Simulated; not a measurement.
# S8P8, PBEsol: a self-consistent calculation at fixed positions

Program: an electronic-structure code (development build), plane waves with its own PAW datasets. The cell is strained, with displaced atoms. It was generated, and needn't be a real material.

## Input

Lengths are in Å, energies in eV and positions fractional. Keys for the starting density, mixing and convergence are left out.

```yaml
crystal:
  lattice:
    - [5.055225, 4.671771, -0.013883]
    - [4.913311, -4.518499, -0.047597]
    - [2.010782, -0.001707, -8.460298]
  atoms:
    - { symbol: S, position: [0.532124, 0.468033, 0.248097] }
    - { symbol: S, position: [0.458583, 0.53849, 0.759315] }
    - { symbol: P, position: [0.538937, 0.760251, 0.1426] }
    - { symbol: P, position: [0.236399, 0.462278, 0.360538] }
    - { symbol: P, position: [0.460435, 0.227901, 0.881654] }
    - { symbol: P, position: [0.765786, 0.532121, 0.631761] }
    - { symbol: S, position: [0.04746, 0.947233, 0.250618] }
    - { symbol: S, position: [0.963288, 0.061508, 0.748441] }
    - { symbol: S, position: [0.491915, 0.911097, 0.32624] }
    - { symbol: S, position: [0.10274, 0.507974, 0.169143] }
    - { symbol: S, position: [0.523, 0.102958, 0.667247] }
    - { symbol: S, position: [0.903184, 0.478422, 0.852907] }
    - { symbol: P, position: [0.211398, 0.791044, 0.416659] }
    - { symbol: P, position: [0.194487, 0.784506, 0.066281] }
    - { symbol: P, position: [0.807743, 0.201105, 0.576539] }
    - { symbol: P, position: [0.785557, 0.214377, 0.932601] }
kpoints:
  mp_grid: { grid: [3, 3, 2], shift: [0.0, 0.5, 0.5] }
magnetization:
  spin_polarized: false
scf:
  occupations: { method: fermi_dirac, width: 0.0578 }
  lower_state_search: "off"
hamiltonian:
  pseudopotentials: { kind: paw }
  xc: pbesol
basis:
  ecutwfc: 420
```

## Result

- Free energy: -13000.3281 eV per cell, -812.5205 eV per atom (its zero depends on the PAW datasets)
- Energy extrapolated to zero smearing: -13000.3281 eV per cell
- Valence electrons: 88
- k-points at the start of the run: 9
- Spin: not polarised

Electrons near each atom are the smooth valence density's integral over a sphere (radii in Å: S 1.32, P 1.39). The spheres may overlap, only waves up to 11 Å⁻¹ are summed, and the values aren't ionic charges.

| Atom | Electrons |
|---|---|
| S 1 | 5.60 |
| S 2 | 5.35 |
| P 3 | 5.02 |
| P 4 | 4.98 |
| P 5 | 4.67 |
| P 6 | 4.52 |
| S 7 | 5.47 |
| S 8 | 5.48 |
| S 9 | 5.57 |
| S 10 | 5.70 |
| S 11 | 5.48 |
| S 12 | 5.53 |
| P 13 | 4.87 |
| P 14 | 4.80 |
| P 15 | 4.94 |
| P 16 | 4.95 |

Long-wave Fourier components of the smooth valence density, as its integral over the cell times exp(-iG·r), in electrons:

| h k l | d, Å | Re | Im |
|---|---|---|---|
| 0 0 1 | 8.448 | 1.52 | -1.21 |
| 1 0 0 | 6.772 | -4.31 | -0.29 |
| 0 1 0 | 6.561 | -5.03 | -0.83 |
| 1 0 1 | 5.753 | -13.3 | 0.39 |
| 0 1 1 | 5.657 | 12.7 | 0.18 |
| 1 0 -1 | 4.913 | 17.5 | -0.48 |
| 1 1 0 | 4.840 | 13.0 | 0.07 |
| 0 1 -1 | 4.809 | -19.3 | -0.53 |
| 1 1 1 | 4.709 | 0.89 | 0.86 |
| 1 -1 0 | 4.593 | -8.99 | 0.91 |
| 0 0 2 | 4.224 | -17.1 | 0.68 |
| 1 -1 -1 | 4.048 | -4.69 | -0.47 |
| 1 -1 1 | 4.022 | 3.66 | -0.86 |
| 1 0 2 | 3.873 | 7.33 | 0.80 |

This state isn't known to be the ground state.
